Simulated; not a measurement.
# O6W2, a composed functional: a self-consistent calculation at fixed positions

Program: an electronic-structure code (development build), plane waves with its own PAW datasets. The cell is strained, with displaced atoms. It was generated, and needn't be a real material.

## Input

Lengths are in Å, energies in eV and positions fractional. Keys for the starting density, mixing and convergence are left out.

```yaml
crystal:
  lattice:
    - [5.61653694, -0.01602883, 0.00064143]
    - [-0.01602883, 5.66371772, 0.01019176]
    - [0.0004322, 0.00686724, 3.75876185]
  atoms:
    - { symbol: O, position: [0.25077965, 0.25344892, 0.50399817] }
    - { symbol: O, position: [0.74535088, 0.75781334, 0.53135103] }
    - { symbol: W, position: [0.24808029, 0.26162486, 0.93279327] }
    - { symbol: W, position: [0.72819956, 0.74341583, 0.08272595] }
    - { symbol: O, position: [0.00862555, 0.00369221, 0.00149289] }
    - { symbol: O, position: [0.49899348, 0.01153173, 0.9951486] }
    - { symbol: O, position: [0.49339428, 0.50441259, 0.98534065] }
    - { symbol: O, position: [0.00484585, 0.50018379, 0.01513838] }
kpoints:
  mp_grid: { grid: [3, 3, 5], shift: [0.5, 0.5, 0.5] }
magnetization:
  spin_polarized: false
scf:
  occupations: { method: fermi_dirac }
  lower_state_search: "off"
hamiltonian:
  pseudopotentials: { kind: paw }
  xc: { exchange: { slater: 0.3, pbe: 0.7 }, correlation: pbe }
basis:
  ecutwfc: 420
```

## Result

- Free energy: -23933.3607 eV per cell, -2991.6701 eV per atom (its zero depends on the PAW datasets)
- Energy extrapolated to zero smearing: -23933.3600 eV per cell
- Valence electrons: 64
- k-points at the start of the run: 23
- Spin: not polarised

Electrons near each atom are the smooth valence density's integral over a sphere (radii in Å: O 0.95, W 1.40). The spheres may overlap, only waves up to 11 Å⁻¹ are summed, and the values aren't ionic charges.

| Atom | Electrons |
|---|---|
| O 1 | 5.99 |
| O 2 | 5.88 |
| W 3 | 13.76 |
| W 4 | 13.19 |
| O 5 | 5.59 |
| O 6 | 5.64 |
| O 7 | 5.73 |
| O 8 | 5.64 |

Long-wave Fourier components of the smooth valence density, as its integral over the cell times exp(-iG·r), in electrons:

| h k l | d, Å | Re | Im |
|---|---|---|---|
| 0 1 0 | 5.664 | -1.05 | -0.39 |
| 1 0 0 | 5.617 | -1.48 | -0.87 |
| 1 -1 0 | 3.999 | 28.2 | 2.09 |
| 1 1 0 | 3.977 | -28.0 | -0.67 |
| 0 0 1 | 3.759 | 25.6 | 0.46 |
| 0 1 1 | 3.137 | 5.16 | -0.48 |
| 0 1 -1 | 3.127 | -6.85 | -0.63 |
| 1 0 1 | 3.124 | 5.33 | -1.45 |
| 1 0 -1 | 3.123 | -6.62 | -0.41 |
| 0 2 0 | 2.832 | -4.62 | -0.05 |
| 2 0 0 | 2.808 | -4.41 | -2.52 |
| 1 -1 -1 | 2.742 | 3.02 | -0.39 |
| 1 -1 1 | 2.736 | 3.03 | 1.61 |
| 1 1 1 | 2.735 | -3.68 | -0.53 |

This state isn't known to be the ground state.
